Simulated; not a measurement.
# O8N2Ba2, a composed functional: a self-consistent calculation at fixed positions

Program: an electronic-structure code (development build), plane waves with its own PAW datasets. The cell is a known structure type with other elements put in, at an estimated volume. It was generated, and needn't be a real material.

## Input

Lengths are in Å, energies in eV and positions fractional. Keys for the starting density, mixing and convergence are left out.

```yaml
crystal:
  lattice:
    - [-5.473481, 0.0, 0.0]
    - [0.0, 0.0, 3.977984]
    - [0.0, 6.976952, 1.988992]
  atoms:
    - { symbol: O, position: [0.9926, 0.0799, 0.8402] }
    - { symbol: O, position: [0.4926, 0.9201, 0.1598] }
    - { symbol: O, position: [0.2764, 0.669, 0.662] }
    - { symbol: O, position: [0.7764, 0.331, 0.338] }
    - { symbol: "N", position: [0.99884, 0.58647, 0.82706] }
    - { symbol: "N", position: [0.49884, 0.41353, 0.17294] }
    - { symbol: Ba, position: [0.54, 0.15076, 0.69848] }
    - { symbol: Ba, position: [0.04, 0.84924, 0.30152] }
    - { symbol: O, position: [0.801, 0.6989, 0.6022] }
    - { symbol: O, position: [0.301, 0.3011, 0.3978] }
    - { symbol: O, position: [0.1645, 0.4689, 0.0622] }
    - { symbol: O, position: [0.6645, 0.5311, 0.9378] }
kpoints:
  mp_grid: { grid: [4, 5, 3], shift: [0.0, 0.0, 0.0] }
magnetization:
  spin_polarized: false
scf:
  occupations: { method: fermi_dirac }
  lower_state_search: "off"
hamiltonian:
  pseudopotentials: { kind: paw }
  xc:
    exchange: { pbe: { weight: 1.0, kappa: 0.846, mu: 0.2531 } }
    correlation: { pbe: { weight: 1.0, beta: 0.03 } }
basis:
  ecutwfc: 420
```

## Result

- Free energy: -17343.4477 eV per cell, -1445.2873 eV per atom (its zero depends on the PAW datasets)
- Energy extrapolated to zero smearing: -17343.1594 eV per cell
- Valence electrons: 78
- k-points at the start of the run: 24
- Spin: not polarised

Electrons near each atom are the smooth valence density's integral over a sphere (radii in Å: O 0.95, N 1.02, Ba 1.40). The spheres may overlap, only waves up to 11 Å⁻¹ are summed, and the values aren't ionic charges.

| Atom | Electrons |
|---|---|
| O 1 | 5.29 |
| O 2 | 5.29 |
| O 3 | 5.40 |
| O 4 | 5.40 |
| N 5 | 4.17 |
| N 6 | 4.17 |
| Ba 7 | 7.50 |
| Ba 8 | 7.50 |
| O 9 | 5.42 |
| O 10 | 5.42 |
| O 11 | 5.33 |
| O 12 | 5.33 |

Long-wave Fourier components of the smooth valence density, as its integral over the cell times exp(-iG·r), in electrons:

| h k l | d, Å | Re | Im |
|---|---|---|---|
| 0 0 1 | 6.977 | 0.64 | 0.00 |
| 1 0 1 | 4.306 | -3.72 | 3.42 |
| 1 0 -1 | 4.306 | 3.72 | -3.42 |
| 0 1 0 | 3.826 | -9.20 | 0.00 |
| 0 1 1 | 3.826 | -9.20 | 0.00 |
| 0 0 2 | 3.489 | -9.78 | 0.00 |
| 1 1 0 | 3.136 | -0.12 | 5.34 |
| 1 1 1 | 3.136 | 0.12 | -5.34 |
| 1 -1 0 | 3.136 | 0.12 | -5.34 |
| 1 -1 -1 | 3.136 | -0.12 | 5.34 |
| 0 1 2 | 3.023 | 2.97 | 0.00 |
| 0 1 -1 | 3.023 | 2.97 | 0.00 |
| 1 0 2 | 2.942 | -4.33 | 12.1 |
| 1 0 -2 | 2.942 | 4.33 | -12.1 |

This state isn't known to be the ground state.
